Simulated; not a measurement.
# Mn2Ir2, PBE: a self-consistent calculation at fixed positions

Program: an electronic-structure code (development build), plane waves with its own PAW datasets. The cell matches entry 1537920 of the Crystallography Open Database, at 0.986 times its volume per atom.

## Input

Lengths are in Å, energies in eV and positions fractional. Keys for the starting density, mixing and convergence are left out.

```yaml
crystal:
  lattice:
    - [3.837376, 0.0, 0.0]
    - [0.0, 3.837376, 0.0]
    - [0.0, 0.0, 3.626345]
  atoms:
    - { symbol: Mn, position: [0.0, 0.5, 0.5] }
    - { symbol: Mn, position: [0.5, 0.0, 0.5] }
    - { symbol: Ir, position: [0.0, 0.0, 0.0] }
    - { symbol: Ir, position: [0.5, 0.5, 0.0] }
kpoints:
  mp_grid: { grid: [5, 5, 5], shift: [0.5, 0.5, 0.5] }
magnetization:
  spin_polarized: false
scf:
  occupations: { method: fermi_dirac }
  lower_state_search: "off"
hamiltonian:
  pseudopotentials: { kind: paw }
  xc: pbe
basis:
  ecutwfc: 420
```

## Result

- Free energy: -31668.6148 eV per cell, -7917.1537 eV per atom (its zero depends on the PAW datasets)
- Energy extrapolated to zero smearing: -31668.4969 eV per cell
- Valence electrons: 64
- k-points at the start of the run: 18
- Spin: not polarised

Electrons near each atom are the smooth valence density's integral over a sphere (radii in Å: Mn 1.40, Ir 1.40). The spheres may overlap, only waves up to 11 Å⁻¹ are summed, and the values aren't ionic charges.

| Atom | Electrons |
|---|---|
| Mn 1 | 14.87 |
| Mn 2 | 14.87 |
| Ir 3 | 16.15 |
| Ir 4 | 16.15 |

Long-wave Fourier components of the smooth valence density, as its integral over the cell times exp(-iG·r), in electrons:

| h k l | d, Å | Re | Im |
|---|---|---|---|
| 0 0 1 | 3.626 | 0.17 | 0.00 |
| 1 1 0 | 2.713 | -1.64 | 0.00 |
| 1 -1 0 | 2.713 | -1.64 | 0.00 |
| 1 1 1 | 2.173 | 29.1 | 0.00 |
| 1 1 -1 | 2.173 | 29.1 | 0.00 |
| 1 -1 1 | 2.173 | 29.1 | 0.00 |
| 1 -1 -1 | 2.173 | 29.1 | 0.00 |
| 0 2 0 | 1.919 | 24.6 | 0.00 |
| 2 0 0 | 1.919 | 24.6 | 0.00 |
| 0 0 2 | 1.813 | 22.6 | 0.00 |
| 0 2 1 | 1.696 | -4.28 | 0.00 |
| 0 2 -1 | 1.696 | -4.28 | 0.00 |
| 2 0 1 | 1.696 | -4.28 | 0.00 |
| 2 0 -1 | 1.696 | -4.28 | 0.00 |

This state isn't known to be the ground state.
